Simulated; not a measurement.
# O6Nd2Al2, PBE: a self-consistent calculation at fixed positions

Program: an electronic-structure code (development build), plane waves with its own PAW datasets. The cell matches entry 1521178 of the Crystallography Open Database, at 1.022 times its volume per atom.

## Input

Lengths are in Å, energies in eV and positions fractional. Keys for the starting density, mixing and convergence are left out.

```yaml
crystal:
  lattice:
    - [2.688745, 1.552352, 4.363077]
    - [-2.688745, 1.552352, 4.363077]
    - [0.0, -3.104694, 4.363077]
  atoms:
    - { symbol: O, position: [0.7943, 0.7057, 0.25] }
    - { symbol: O, position: [0.25, 0.7943, 0.7057] }
    - { symbol: O, position: [0.7057, 0.25, 0.7943] }
    - { symbol: O, position: [0.2057, 0.2943, 0.75] }
    - { symbol: O, position: [0.75, 0.2057, 0.2943] }
    - { symbol: O, position: [0.2943, 0.75, 0.2057] }
    - { symbol: Nd, position: [0.25, 0.25, 0.25] }
    - { symbol: Nd, position: [0.75, 0.75, 0.75] }
    - { symbol: Al, position: [0.0, 0.0, 0.0] }
    - { symbol: Al, position: [0.5, 0.5, 0.5] }
kpoints:
  mp_grid: { grid: [4, 4, 4], shift: [0.5, 0.5, 0.5] }
magnetization:
  spin_polarized: false
scf:
  occupations: { method: fermi_dirac }
  lower_state_search: "off"
hamiltonian:
  pseudopotentials: { kind: paw }
  xc: pbe
basis:
  ecutwfc: 420
```

## Result

- Free energy: -19155.2763 eV per cell, -1915.5276 eV per atom (its zero depends on the PAW datasets)
- Energy extrapolated to zero smearing: -19154.6950 eV per cell
- Valence electrons: 70
- k-points at the start of the run: 10
- Spin: not polarised

Electrons near each atom are the smooth valence density's integral over a sphere (radii in Å: O 0.95, Nd 1.40, Al 1.40). The spheres may overlap, only waves up to 11 Å⁻¹ are summed, and the values aren't ionic charges.

| Atom | Electrons |
|---|---|
| O 1 | 5.78 |
| O 2 | 5.78 |
| O 3 | 5.78 |
| O 4 | 5.78 |
| O 5 | 5.78 |
| O 6 | 5.78 |
| Nd 7 | 11.47 |
| Nd 8 | 11.47 |
| Al 9 | 3.84 |
| Al 10 | 3.84 |

Long-wave Fourier components of the smooth valence density, as its integral over the cell times exp(-iG·r), in electrons:

| h k l | d, Å | Re | Im |
|---|---|---|---|
| 0 1 1 | 3.794 | -5.39 | 0.00 |
| 1 0 1 | 3.794 | -5.39 | 0.00 |
| 1 1 0 | 3.794 | -5.39 | 0.00 |
| 0 1 -1 | 2.689 | 2.77 | 0.00 |
| 1 0 -1 | 2.689 | 2.77 | 0.00 |
| 1 -1 0 | 2.689 | 2.77 | 0.00 |
| 1 1 2 | 2.677 | 4.00 | 0.00 |
| 1 2 1 | 2.677 | 4.00 | 0.00 |
| 2 1 1 | 2.677 | 4.00 | 0.00 |
| 0 1 2 | 2.289 | 7.85 | 0.00 |
| 0 2 1 | 2.289 | -7.85 | 0.00 |
| 1 0 2 | 2.289 | -7.85 | 0.00 |
| 1 2 0 | 2.289 | 7.85 | 0.00 |
| 2 0 1 | 2.289 | 7.85 | 0.00 |

This state isn't known to be the ground state.
